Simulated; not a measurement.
# S2F2Ce2, r2SCAN with spin-orbit coupling: a self-consistent calculation at fixed positions

Program: an electronic-structure code (development build), plane waves with its own PAW datasets. The cell is a known structure type with other elements put in, then strained and with its atoms displaced. It was generated, and needn't be a real material.

## Input

Lengths are in Å, energies in eV and positions fractional. Keys for the starting density, mixing and convergence are left out.

```yaml
crystal:
  lattice:
    - [4.082997, 0.02845, -0.015618]
    - [0.02845, 4.025713, 0.034214]
    - [-0.027421, 0.060072, 7.133847]
  atoms:
    - { symbol: S, position: [0.243574, 0.273835, 0.673535] }
    - { symbol: S, position: [0.808833, 0.749687, 0.364538] }
    - { symbol: F, position: [0.726373, 0.250577, 0.984389] }
    - { symbol: F, position: [0.212015, 0.73933, 0.987219] }
    - { symbol: Ce, position: [0.277217, 0.200813, 0.234888], spin: 1, spin_axis: [-0.00384, 0.00842, 0.99996] }
    - { symbol: Ce, position: [0.743753, 0.789315, 0.771494], spin: 1, spin_axis: [-0.00384, 0.00842, 0.99996] }
kpoints:
  mp_grid: { grid: [5, 5, 3], shift: [0.0, 0.0, 0.5] }
magnetization:
  noncollinear: true
  spin_orbit: true
scf:
  occupations: { method: fermi_dirac }
hamiltonian:
  pseudopotentials: { kind: paw_fr }
  xc: r2scan
basis:
  ecutwfc: 500
```

## Result

- Free energy: -16594.3771 eV per cell, -2765.7295 eV per atom (its zero depends on the PAW datasets)
- Energy extrapolated to zero smearing: -16594.3529 eV per cell
- Valence electrons: 50
- k-points at the start of the run: 75
- Spin: spinor wavefunctions
- Total spin moment of the cell: about (0.0, 0.0, 2.0) μB

Electrons near each atom are the smooth valence density's integral over a sphere (radii in Å: S 1.32, F 0.96, Ce 1.40). The spheres may overlap, only waves up to 11 Å⁻¹ are summed, and the values aren't ionic charges. The spin moments are the program's own, under a smooth weight round each atom that overlaps its neighbours', so an atom can show some of a neighbour's spin and they needn't add up to the total.

| Atom | Electrons | Spin moment (x, y, z), μB |
|---|---|---|
| S 1 | 5.41 | 0.00, 0.00, -0.02 |
| S 2 | 5.40 | 0.00, 0.00, -0.02 |
| F 3 | 6.74 | 0.00, 0.00, 0.01 |
| F 4 | 6.74 | 0.00, 0.00, 0.01 |
| Ce 5 | 9.16 | 0.00, 0.01, 0.96 |
| Ce 6 | 9.20 | 0.00, 0.01, 0.87 |

Long-wave Fourier components of the smooth valence density, as the integral over the cell of the density times exp(-iG·r), in electrons:

| h k l | d, Å | Re | Im |
|---|---|---|---|
| 0 0 1 | 7.133 | 9.67 | 1.93 |
| 1 0 0 | 4.083 | 0.75 | -0.08 |
| 0 1 0 | 4.025 | 2.68 | 0.13 |
| 0 0 2 | 3.567 | -2.20 | 3.16 |
| 1 0 -1 | 3.555 | 5.58 | -0.13 |
| 1 0 1 | 3.531 | -6.48 | -0.23 |
| 0 1 1 | 3.531 | -5.13 | -1.29 |
| 0 1 -1 | 3.480 | 5.35 | 0.40 |
| 1 1 0 | 2.887 | -2.81 | 3.90 |
| 1 -1 0 | 2.846 | 1.87 | -2.92 |
| 1 0 -2 | 2.696 | 6.76 | 0.20 |
| 0 1 2 | 2.692 | -7.57 | 1.21 |
| 1 1 1 | 2.682 | 10.4 | 2.31 |
| 1 0 2 | 2.675 | -4.51 | 1.86 |

This state isn't known to be the ground state. An open f shell has many self-consistent states, and a run often ends in a higher one.
